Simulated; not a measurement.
# CH3, HSE06: a self-consistent calculation at fixed positions

Program: an electronic-structure code (development build), plane waves with its own PAW datasets. The system is an isolated atom, molecule or cluster in a periodic box.

## Input

Lengths are in Å, energies in eV and positions fractional. Keys for the starting density, mixing and convergence are left out.

```yaml
crystal:
  lattice:
    - [10.544383, 0.0, 0.0]
    - [0.0, 8.983033, 0.0]
    - [0.0, 0.0, 10.03239]
  atoms:
    - { symbol: C, position: [0.506871612, 0.528541509, 0.527858844], spin: 1.0 }
    - { symbol: H, position: [0.501389292, 0.505667432, 0.424073784], spin: 0.0 }
    - { symbol: H, position: [0.418854587, 0.50771062, 0.571761223], spin: 0.0 }
    - { symbol: H, position: [0.581145413, 0.471458491, 0.575926216], spin: 0.0 }
kpoints:
  mp_grid: { grid: [1, 1, 1], shift: [0, 0, 0] }
magnetization:
  spin_polarized: true
scf:
  occupations: { method: fermi_dirac }
hamiltonian:
  pseudopotentials: { kind: paw }
  xc: hse06
basis:
  ecutwfc: 420
```

## Result

- Free energy: -297.2411 eV per cell, -74.3103 eV per atom (its zero depends on the PAW datasets)
- Valence electrons: 7
- k-points at the start of the run: 1
- Spin: collinear
- Total spin moment of the cell: about 1.0 μB

Electrons near each atom are the smooth valence density's integral over a sphere (radii in Å: C 1.06, H 0.66). The spheres may overlap, only waves up to 11 Å⁻¹ are summed, and the values aren't ionic charges. The spin moments are the program's own, from other spheres that don't overlap.

| Atom | Electrons | Spin moment, μB |
|---|---|---|
| C 1 | 4.31 | 0.16 |
| H 2 | 0.91 | 0.00 |
| H 3 | 0.93 | 0.00 |
| H 4 | 0.92 | 0.00 |

Long-wave Fourier components of the smooth valence density, as its integral over the cell times exp(-iG·r), in electrons:

| h k l | d, Å | Re | Im |
|---|---|---|---|
| 1 0 0 | 10.544 | -6.48 | 0.19 |
| 0 0 1 | 10.032 | -6.34 | 1.08 |
| 0 1 0 | 8.983 | -6.50 | 0.65 |
| 1 0 1 | 7.268 | 5.85 | -1.12 |
| 1 0 -1 | 7.268 | 5.91 | 0.78 |
| 1 1 0 | 6.838 | 6.09 | -0.79 |
| 1 -1 0 | 6.838 | 5.97 | 0.46 |
| 0 1 1 | 6.692 | 5.83 | -1.61 |
| 0 1 -1 | 6.692 | 5.95 | 0.40 |
| 1 1 1 | 5.650 | -5.44 | 1.64 |
| 1 1 -1 | 5.650 | -5.61 | -0.18 |
| 1 -1 1 | 5.650 | -5.45 | 0.41 |
| 1 -1 -1 | 5.650 | -5.40 | -1.28 |
| 2 0 0 | 5.272 | 5.16 | -0.32 |

This state isn't known to be the ground state.
